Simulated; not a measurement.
# P2Se7CuCs, r2SCAN: a self-consistent calculation at fixed positions

Program: an electronic-structure code (development build), plane waves with its own PAW datasets. The cell is a slab in vacuum. It was generated, and needn't be a real material.

## Input

Lengths are in Å, energies in eV and positions fractional. Keys for the starting density, mixing and convergence are left out.

```yaml
crystal:
  lattice:
    - [6.784714, 0.0, 0.0]
    - [-0.702255, 6.837147, 0.0]
    - [0.0, 0.0, 17.489772]
  atoms:
    - { symbol: P, position: [0.013095, 0.736557, 0.181095] }
    - { symbol: P, position: [0.365396, 0.072365, 0.131502] }
    - { symbol: Se, position: [0.745394, 0.692123, 0.273972] }
    - { symbol: Se, position: [0.363511, 0.341981, 0.043527] }
    - { symbol: Se, position: [0.842987, 0.554682, 0.085605] }
    - { symbol: Se, position: [0.506898, 0.197157, 0.212184] }
    - { symbol: Se, position: [0.227188, 0.573576, 0.241932] }
    - { symbol: Se, position: [0.424993, 0.817441, 0.079556] }
    - { symbol: Se, position: [0.050723, 0.035337, 0.161665] }
    - { symbol: Cu, position: [0.530092, 0.502111, 0.142568] }
    - { symbol: Cs, position: [0.974994, 0.234814, 0.348652] }
kpoints:
  mp_grid: { grid: [3, 3, 1], shift: [0.0, 0.0, 0.0] }
magnetization:
  spin_polarized: false
scf:
  occupations: { method: gaussian, width: 0.018 }
  lower_state_search: "off"
hamiltonian:
  pseudopotentials: { kind: paw }
  xc: r2scan
basis:
  ecutwfc: 500
```

## Result

- Free energy: -52181.7571 eV per cell, -4743.7961 eV per atom (its zero depends on the PAW datasets)
- Energy extrapolated to zero smearing: -52181.7560 eV per cell
- Valence electrons: 150
- k-points at the start of the run: 5
- Spin: not polarised

Electrons near each atom are the smooth valence density's integral over a sphere (radii in Å: P 1.39, Se 1.40, Cu 1.40, Cs 1.40). The spheres may overlap, only waves up to 11 Å⁻¹ are summed, and the values aren't ionic charges.

| Atom | Electrons |
|---|---|
| P 1 | 4.99 |
| P 2 | 5.91 |
| Se 3 | 14.86 |
| Se 4 | 14.96 |
| Se 5 | 14.97 |
| Se 6 | 15.57 |
| Se 7 | 15.06 |
| Se 8 | 15.22 |
| Se 9 | 15.39 |
| Cu 10 | 18.64 |
| Cs 11 | 6.68 |

Long-wave Fourier components of the smooth valence density, as its integral over the cell times exp(-iG·r), in electrons:

| h k l | d, Å | Re | Im |
|---|---|---|---|
| 0 0 1 | 17.490 | 65.4 | -110 |
| 0 0 2 | 8.745 | -31.3 | -69.8 |
| 0 1 0 | 6.837 | -29.1 | 4.93 |
| 1 0 0 | 6.749 | -23.0 | -8.05 |
| 0 1 1 | 6.368 | -8.14 | 20.6 |
| 0 1 -1 | 6.368 | -21.1 | -17.0 |
| 1 0 1 | 6.297 | -26.4 | 0.32 |
| 1 0 -1 | 6.297 | -22.3 | -23.6 |
| 0 0 3 | 5.830 | -25.0 | -13.0 |
| 0 1 2 | 5.386 | 4.61 | 4.04 |
| 0 1 -2 | 5.386 | -2.58 | -17.4 |
| 1 0 2 | 5.343 | -16.5 | 18.8 |
| 1 0 -2 | 5.343 | 4.08 | -30.2 |
| 1 -1 0 | 5.069 | 28.2 | -17.6 |

This state isn't known to be the ground state.
